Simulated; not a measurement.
# Sc4Ga4Yb2, r2SCAN: a self-consistent calculation at fixed positions

Program: an electronic-structure code (development build), plane waves with its own PAW datasets. The cell is a known structure type with other elements put in, then strained and with its atoms displaced. It was generated, and needn't be a real material.

## Input

Lengths are in Å, energies in eV and positions fractional. Keys for the starting density, mixing and convergence are left out.

```yaml
crystal:
  lattice:
    - [7.481268, 0.040137, 0.026101]
    - [0.040137, 7.51856, -0.012071]
    - [0.014282, -0.006605, 4.098089]
  atoms:
    - { symbol: Sc, position: [0.16977, 0.661662, 0.495408] }
    - { symbol: Sc, position: [0.345517, 0.16697, 0.489265] }
    - { symbol: Sc, position: [0.822551, 0.314343, 0.454027] }
    - { symbol: Sc, position: [0.657341, 0.838529, 0.4938] }
    - { symbol: Ga, position: [0.369605, 0.89368, 0.004691] }
    - { symbol: Ga, position: [0.14083, 0.356133, 0.967872] }
    - { symbol: Ga, position: [0.603472, 0.140755, 0.019688] }
    - { symbol: Ga, position: [0.881146, 0.62884, 0.98568] }
    - { symbol: Yb, position: [0.992644, 0.001229, 0.007568] }
    - { symbol: Yb, position: [0.527242, 0.507059, 0.008513] }
kpoints:
  mp_grid: { grid: [3, 3, 5], shift: [0.5, 0.0, 0.5] }
magnetization:
  spin_polarized: false
scf:
  occupations: { method: fermi_dirac }
  lower_state_search: standard
hamiltonian:
  pseudopotentials: { kind: paw }
  xc: r2scan
basis:
  ecutwfc: 500
```

## Result

- Free energy: -51339.5688 eV per cell, -5133.9569 eV per atom (its zero depends on the PAW datasets)
- Energy extrapolated to zero smearing: -51339.3210 eV per cell
- Valence electrons: 144
- k-points at the start of the run: 23
- Spin: not polarised

Electrons near each atom are the smooth valence density's integral over a sphere (radii in Å: Sc 1.40, Ga 1.40, Yb 1.40). The spheres may overlap, only waves up to 11 Å⁻¹ are summed, and the values aren't ionic charges.

| Atom | Electrons |
|---|---|
| Sc 1 | 9.31 |
| Sc 2 | 9.40 |
| Sc 3 | 9.39 |
| Sc 4 | 9.35 |
| Ga 5 | 12.17 |
| Ga 6 | 12.06 |
| Ga 7 | 12.28 |
| Ga 8 | 12.11 |
| Yb 9 | 22.03 |
| Yb 10 | 22.07 |

Long-wave Fourier components of the smooth valence density, as its integral over the cell times exp(-iG·r), in electrons:

| h k l | d, Å | Re | Im |
|---|---|---|---|
| 0 1 0 | 7.518 | 2.42 | -2.69 |
| 1 0 0 | 7.481 | -2.96 | 2.46 |
| 1 1 0 | 5.332 | 9.25 | -1.63 |
| 1 -1 0 | 5.275 | 11.1 | -5.22 |
| 0 0 1 | 4.098 | 49.2 | -3.78 |
| 0 2 0 | 3.759 | 18.7 | -3.33 |
| 2 0 0 | 3.740 | 22.3 | -4.26 |
| 1 0 1 | 3.605 | 3.78 | 4.50 |
| 0 1 -1 | 3.603 | 2.07 | 1.35 |
| 0 1 1 | 3.593 | -1.39 | -3.22 |
| 1 0 -1 | 3.583 | -2.63 | -0.86 |
| 1 2 0 | 3.373 | 5.59 | 1.55 |
| 2 1 0 | 3.363 | -3.07 | 9.99 |
| 1 -2 0 | 3.345 | -8.51 | 0.73 |

This state isn't known to be the ground state.
